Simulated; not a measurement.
# Fe2F6, a composed functional: a self-consistent calculation at fixed positions

Program: an electronic-structure code (development build), plane waves with its own PAW datasets. The cell is strained, with displaced atoms. It was generated, and needn't be a real material.

## Input

Lengths are in Å, energies in eV and positions fractional. Keys for the starting density, mixing and convergence are left out.

```yaml
crystal:
  lattice:
    - [2.336995, -4.054471, 0.019554]
    - [-2.306242, 1.347859, 4.433134]
    - [-2.314329, -4.041384, -0.004941]
  atoms:
    - { symbol: Fe, position: [0.997982, 0.004027, 0.999294] }
    - { symbol: Fe, position: [0.998415, 0.494253, 0.507809] }
    - { symbol: F, position: [0.839896, 0.252352, 0.898851] }
    - { symbol: F, position: [0.152068, 0.25021, 0.245285] }
    - { symbol: F, position: [0.496608, 0.243793, 0.599748] }
    - { symbol: F, position: [0.167111, 0.754798, 0.092348] }
    - { symbol: F, position: [0.846868, 0.749998, 0.759533] }
    - { symbol: F, position: [0.498075, 0.745838, 0.403978] }
kpoints:
  mp_grid: { grid: [5, 4, 5], shift: [0.5, 0.0, 0.0] }
magnetization:
  spin_polarized: false
scf:
  occupations: { method: fermi_dirac }
  lower_state_search: "off"
hamiltonian:
  pseudopotentials: { kind: paw }
  xc: { exchange: { rpw86: 0.41, rpbe: 0.59 }, correlation: pbe }
basis:
  ecutwfc: 420
```

## Result

- Free energy: -13859.9194 eV per cell, -1732.4899 eV per atom (its zero depends on the PAW datasets)
- Energy extrapolated to zero smearing: -13859.7489 eV per cell
- Valence electrons: 74
- k-points at the start of the run: 51
- Spin: not polarised

Electrons near each atom are the smooth valence density's integral over a sphere (radii in Å: Fe 1.40, F 0.96). The spheres may overlap, only waves up to 11 Å⁻¹ are summed, and the values aren't ionic charges.

| Atom | Electrons |
|---|---|
| Fe 1 | 16.69 |
| Fe 2 | 16.73 |
| F 3 | 6.74 |
| F 4 | 6.73 |
| F 5 | 6.72 |
| F 6 | 6.70 |
| F 7 | 6.73 |
| F 8 | 6.72 |

Long-wave Fourier components of the smooth valence density, as its integral over the cell times exp(-iG·r), in electrons:

| h k l | d, Å | Re | Im |
|---|---|---|---|
| 0 1 0 | 4.448 | 0.17 | -0.78 |
| 1 0 1 | 3.877 | -0.44 | 0.85 |
| 0 0 1 | 3.860 | 0.60 | 1.05 |
| 1 -1 0 | 3.857 | -0.44 | 0.83 |
| 1 0 0 | 3.474 | 25.1 | -0.05 |
| 1 -1 1 | 3.455 | 26.1 | -0.98 |
| 0 1 1 | 3.434 | 25.6 | -0.03 |
| 1 1 1 | 2.579 | 18.7 | -0.42 |
| 0 1 -1 | 2.577 | 19.0 | 0.74 |
| 1 -2 0 | 2.559 | 19.3 | -0.61 |
| 2 -1 1 | 2.340 | 6.85 | -0.05 |
| 1 0 2 | 2.329 | 4.35 | -0.65 |
| 1 -1 -1 | 2.325 | 5.24 | 0.57 |
| 1 1 0 | 2.238 | 0.26 | -0.92 |

This state isn't known to be the ground state.
